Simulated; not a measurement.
# Sc4Au4, r2SCAN: a self-consistent calculation at fixed positions

Program: an electronic-structure code (development build), plane waves with its own PAW datasets. The cell is disordered. It was generated, and needn't be a real material.

## Input

Lengths are in Å, energies in eV and positions fractional. Keys for the starting density, mixing and convergence are left out.

```yaml
crystal:
  lattice:
    - [5.622183, 0.343346, -0.682276]
    - [-0.210496, 5.312574, 0.678044]
    - [0.038685, -0.046537, 5.134617]
  atoms:
    - { symbol: Sc, position: [0.282228, 0.992748, 0.096344] }
    - { symbol: Sc, position: [0.804125, 0.211528, 0.181424] }
    - { symbol: Sc, position: [0.413833, 0.483988, 0.852674] }
    - { symbol: Sc, position: [0.916821, 0.429283, 0.667417] }
    - { symbol: Au, position: [0.263483, 0.408453, 0.34763] }
    - { symbol: Au, position: [0.861321, 0.881715, 0.834805] }
    - { symbol: Au, position: [0.455705, 0.027453, 0.623206] }
    - { symbol: Au, position: [0.676409, 0.698306, 0.237938] }
kpoints:
  mp_grid: { grid: [3, 4, 4], shift: [0.0, 0.5, 0.5] }
magnetization:
  spin_polarized: false
scf:
  occupations: { method: cold, width: 0.1604 }
  lower_state_search: "off"
hamiltonian:
  pseudopotentials: { kind: paw }
  xc: r2scan
basis:
  ecutwfc: 500
```

## Result

- Free energy: -61217.6053 eV per cell, -7652.2007 eV per atom (its zero depends on the PAW datasets)
- Energy extrapolated to zero smearing: -61217.6041 eV per cell
- Valence electrons: 120
- k-points at the start of the run: 24
- Spin: not polarised

Electrons near each atom are the smooth valence density's integral over a sphere (radii in Å: Sc 1.40, Au 1.40). The spheres may overlap, only waves up to 11 Å⁻¹ are summed, and the values aren't ionic charges.

| Atom | Electrons |
|---|---|
| Sc 1 | 9.70 |
| Sc 2 | 9.68 |
| Sc 3 | 9.73 |
| Sc 4 | 9.68 |
| Au 5 | 18.14 |
| Au 6 | 18.16 |
| Au 7 | 18.12 |
| Au 8 | 18.12 |

Long-wave Fourier components of the smooth valence density, as its integral over the cell times exp(-iG·r), in electrons:

| h k l | d, Å | Re | Im |
|---|---|---|---|
| 1 0 0 | 5.636 | -12.6 | 5.86 |
| 0 1 0 | 5.322 | 3.22 | 1.65 |
| 0 0 1 | 5.066 | 0.59 | -2.33 |
| 1 0 -1 | 4.003 | 10.7 | 5.37 |
| 0 1 1 | 3.908 | 5.16 | 25.2 |
| 1 1 0 | 3.908 | -23.2 | 5.15 |
| 1 -1 0 | 3.833 | 14.9 | 8.04 |
| 1 0 1 | 3.569 | 3.61 | 14.0 |
| 0 1 -1 | 3.469 | 9.42 | -4.56 |
| 1 -1 -1 | 3.330 | 4.16 | 8.14 |
| 1 1 1 | 3.105 | 5.83 | -0.15 |
| 1 1 -1 | 3.083 | 29.6 | -0.39 |
| 1 -1 1 | 2.841 | 21.6 | -11.9 |
| 2 0 0 | 2.818 | -14.2 | 26.1 |

This state isn't known to be the ground state.
